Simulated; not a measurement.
# Se2Sr4O6Si2, r2SCAN: a self-consistent calculation at fixed positions

Program: an electronic-structure code (development build), plane waves with its own PAW datasets. The cell is a known structure type with other elements put in, at an estimated volume. It was generated, and needn't be a real material.

## Input

Lengths are in Å, energies in eV and positions fractional. Keys for the starting density, mixing and convergence are left out.

```yaml
crystal:
  lattice:
    - [3.947233, 0.0, 0.0]
    - [0.0, 3.947233, 0.0]
    - [0.0, 0.0, 14.382618]
  atoms:
    - { symbol: Se, position: [0.75, 0.75, 0.42522] }
    - { symbol: Se, position: [0.25, 0.25, 0.57478] }
    - { symbol: Sr, position: [0.25, 0.25, 0.34513] }
    - { symbol: Sr, position: [0.75, 0.75, 0.65487] }
    - { symbol: O, position: [0.75, 0.25, 0.23115] }
    - { symbol: O, position: [0.25, 0.75, 0.23115] }
    - { symbol: O, position: [0.25, 0.75, 0.76885] }
    - { symbol: O, position: [0.75, 0.25, 0.76885] }
    - { symbol: Sr, position: [0.25, 0.25, 0.09641] }
    - { symbol: Sr, position: [0.75, 0.75, 0.90359] }
    - { symbol: Si, position: [0.75, 0.75, 0.20748] }
    - { symbol: Si, position: [0.25, 0.25, 0.79252] }
    - { symbol: O, position: [0.75, 0.75, 0.07533] }
    - { symbol: O, position: [0.25, 0.25, 0.92467] }
kpoints:
  mp_grid: { grid: [5, 5, 2], shift: [0.5, 0.5, 0.0] }
magnetization:
  spin_polarized: false
scf:
  occupations: { method: fermi_dirac }
  lower_state_search: "off"
hamiltonian:
  pseudopotentials: { kind: paw }
  xc: r2scan
basis:
  ecutwfc: 500
```

## Result

- Free energy: -29883.2723 eV per cell, -2134.5195 eV per atom (its zero depends on the PAW datasets)
- Energy extrapolated to zero smearing: -29883.2448 eV per cell
- Valence electrons: 116
- k-points at the start of the run: 12
- Spin: not polarised

Electrons near each atom are the smooth valence density's integral over a sphere (radii in Å: Se 1.40, Sr 1.40, O 0.95, Si 1.40). The spheres may overlap, only waves up to 11 Å⁻¹ are summed, and the values aren't ionic charges.

| Atom | Electrons |
|---|---|
| Se 1 | 15.02 |
| Se 2 | 15.02 |
| Sr 3 | 8.15 |
| Sr 4 | 8.15 |
| O 5 | 5.71 |
| O 6 | 5.71 |
| O 7 | 5.71 |
| O 8 | 5.71 |
| Sr 9 | 8.06 |
| Sr 10 | 8.06 |
| Si 11 | 3.84 |
| Si 12 | 3.84 |
| O 13 | 5.68 |
| O 14 | 5.68 |

Long-wave Fourier components of the smooth valence density, as its integral over the cell times exp(-iG·r), in electrons:

| h k l | d, Å | Re | Im |
|---|---|---|---|
| 0 0 1 | 14.383 | -7.90 | 0.00 |
| 0 0 2 | 7.191 | -3.64 | 0.00 |
| 0 0 3 | 4.794 | -3.05 | 0.00 |
| 0 1 1 | 3.807 | 2.49 | 0.00 |
| 0 1 -1 | 3.807 | -2.49 | 0.00 |
| 1 0 1 | 3.807 | 2.49 | 0.00 |
| 1 0 -1 | 3.807 | -2.49 | 0.00 |
| 0 0 4 | 3.596 | -8.43 | 0.00 |
| 0 1 2 | 3.460 | -10.0 | 0.00 |
| 0 1 -2 | 3.460 | 10.0 | 0.00 |
| 1 0 2 | 3.460 | -10.0 | 0.00 |
| 1 0 -2 | 3.460 | 10.0 | 0.00 |
| 0 1 3 | 3.047 | 18.5 | 0.00 |
| 0 1 -3 | 3.047 | -18.5 | 0.00 |

This state isn't known to be the ground state.
